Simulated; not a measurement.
# Sn2Te2, PBE: a self-consistent calculation at fixed positions

Program: an electronic-structure code (development build), plane waves with its own PAW datasets. The cell is strained, with displaced atoms. It was generated, and needn't be a real material.

## Input

Lengths are in Å, energies in eV and positions fractional. Keys for the starting density, mixing and convergence are left out.

```yaml
crystal:
  lattice:
    - [-3.152976, 6.21765, 3.182433]
    - [3.105481, 0.00261, 3.129718]
    - [3.129661, 3.107953, -0.02157]
  atoms:
    - { symbol: Sn, position: [0.007998, 0.920629, 0.018451] }
    - { symbol: Sn, position: [0.479196, 0.510249, 0.058235] }
    - { symbol: Te, position: [0.225548, 0.741456, 0.476456] }
    - { symbol: Te, position: [0.757296, 0.197262, 0.405176] }
kpoints:
  mp_grid: { grid: [3, 5, 5], shift: [0.5, 0.5, 0.5] }
magnetization:
  spin_polarized: false
scf:
  occupations: { method: fermi_dirac }
  lower_state_search: "off"
hamiltonian:
  pseudopotentials: { kind: paw }
  xc: pbe
basis:
  ecutwfc: 420
```

## Result

- Free energy: -26008.7797 eV per cell, -6502.1949 eV per atom (its zero depends on the PAW datasets)
- Energy extrapolated to zero smearing: -26008.7775 eV per cell
- Valence electrons: 60
- k-points at the start of the run: 38
- Spin: not polarised

Electrons near each atom are the smooth valence density's integral over a sphere (radii in Å: Sn 1.40, Te 1.40). The spheres may overlap, only waves up to 11 Å⁻¹ are summed, and the values aren't ionic charges.

| Atom | Electrons |
|---|---|
| Sn 1 | 12.20 |
| Sn 2 | 12.13 |
| Te 3 | 14.18 |
| Te 4 | 14.12 |

Long-wave Fourier components of the smooth valence density, as its integral over the cell times exp(-iG·r), in electrons:

| h k l | d, Å | Re | Im |
|---|---|---|---|
| 1 0 0 | 7.268 | 2.95 | -2.06 |
| 0 1 0 | 3.778 | 1.88 | 5.76 |
| 0 1 1 | 3.759 | -6.48 | 3.30 |
| 1 0 1 | 3.759 | 2.63 | 1.79 |
| 2 0 0 | 3.634 | -2.84 | -0.81 |
| 0 0 1 | 3.631 | -1.69 | -12.1 |
| 1 1 1 | 3.598 | 0.69 | -11.8 |
| 1 -1 0 | 3.594 | -3.73 | -0.14 |
| 1 1 0 | 3.153 | 35.1 | 9.00 |
| 1 -1 -1 | 3.129 | 30.0 | -7.65 |
| 2 0 1 | 3.108 | 33.7 | 6.36 |
| 1 0 -1 | 2.901 | -4.55 | -1.43 |
| 2 1 1 | 2.868 | 2.07 | 5.30 |
| 2 -1 0 | 2.856 | -6.86 | -6.39 |

This state isn't known to be the ground state.
